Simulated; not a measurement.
# C4Yb2Fe8, PBE: a self-consistent calculation at fixed positions

Program: an electronic-structure code (development build), plane waves with its own PAW datasets. The cell is disordered. It was generated, and needn't be a real material.

## Input

Lengths are in Å, energies in eV and positions fractional. Keys for the starting density, mixing and convergence are left out.

```yaml
crystal:
  lattice:
    - [5.740369, 0.209448, 1.320166]
    - [-1.070283, 6.489861, -0.151032]
    - [0.187212, -1.326118, 4.720409]
  atoms:
    - { symbol: C, position: [0.385575, 0.084897, 0.979511] }
    - { symbol: C, position: [0.141921, 0.963215, 0.15253] }
    - { symbol: C, position: [0.529561, 0.726774, 0.341141] }
    - { symbol: C, position: [0.095599, 0.480708, 0.755446] }
    - { symbol: Yb, position: [0.720675, 0.32644, 0.006895] }
    - { symbol: Yb, position: [0.280355, 0.153717, 0.57907] }
    - { symbol: Fe, position: [0.277186, 0.417797, 0.249888] }
    - { symbol: Fe, position: [0.892214, 0.332602, 0.460521] }
    - { symbol: Fe, position: [0.880725, 0.942556, 0.936044] }
    - { symbol: Fe, position: [0.701557, 0.00378, 0.521236] }
    - { symbol: Fe, position: [0.547214, 0.520805, 0.574761] }
    - { symbol: Fe, position: [0.21554, 0.754236, 0.637598] }
    - { symbol: Fe, position: [0.33621, 0.705313, 0.040371] }
    - { symbol: Fe, position: [0.906904, 0.68605, 0.335471] }
kpoints:
  mp_grid: { grid: [3, 3, 4], shift: [0.5, 0.5, 0.0] }
magnetization:
  spin_polarized: false
scf:
  occupations: { method: fermi_dirac }
  lower_state_search: "off"
hamiltonian:
  pseudopotentials: { kind: paw }
  xc: pbe
basis:
  ecutwfc: 420
```

## Result

- Free energy: -64425.4990 eV per cell, -4601.8214 eV per atom (its zero depends on the PAW datasets)
- Energy extrapolated to zero smearing: -64425.0329 eV per cell
- Valence electrons: 192
- k-points at the start of the run: 19
- Spin: not polarised

Electrons near each atom are the smooth valence density's integral over a sphere (radii in Å: C 1.06, Yb 1.40, Fe 1.40). The spheres may overlap, only waves up to 11 Å⁻¹ are summed, and the values aren't ionic charges.

| Atom | Electrons |
|---|---|
| C 1 | 3.60 |
| C 2 | 3.70 |
| C 3 | 3.71 |
| C 4 | 3.59 |
| Yb 5 | 22.43 |
| Yb 6 | 22.38 |
| Fe 7 | 15.97 |
| Fe 8 | 16.07 |
| Fe 9 | 15.58 |
| Fe 10 | 15.83 |
| Fe 11 | 16.06 |
| Fe 12 | 16.19 |
| Fe 13 | 16.10 |
| Fe 14 | 15.72 |

Long-wave Fourier components of the smooth valence density, as its integral over the cell times exp(-iG·r), in electrons:

| h k l | d, Å | Re | Im |
|---|---|---|---|
| 0 1 0 | 6.275 | -10.9 | -5.91 |
| 1 0 0 | 5.707 | 0.06 | -1.98 |
| 0 0 1 | 4.577 | -23.4 | -1.44 |
| 1 -1 0 | 4.357 | -5.03 | -2.51 |
| 0 1 -1 | 4.302 | -1.02 | -14.8 |
| 1 1 0 | 4.098 | 24.0 | 7.56 |
| 1 0 1 | 4.021 | 5.75 | 2.94 |
| 1 -1 1 | 3.930 | -6.28 | 0.13 |
| 0 1 1 | 3.293 | 2.49 | 24.2 |
| 1 0 -1 | 3.244 | -4.77 | 15.0 |
| 0 2 0 | 3.137 | -10.2 | 7.10 |
| 1 1 -1 | 3.090 | 26.7 | -4.70 |
| 1 1 1 | 3.018 | 39.4 | 19.4 |
| 0 2 -1 | 2.999 | -15.9 | 18.2 |

This state isn't known to be the ground state.
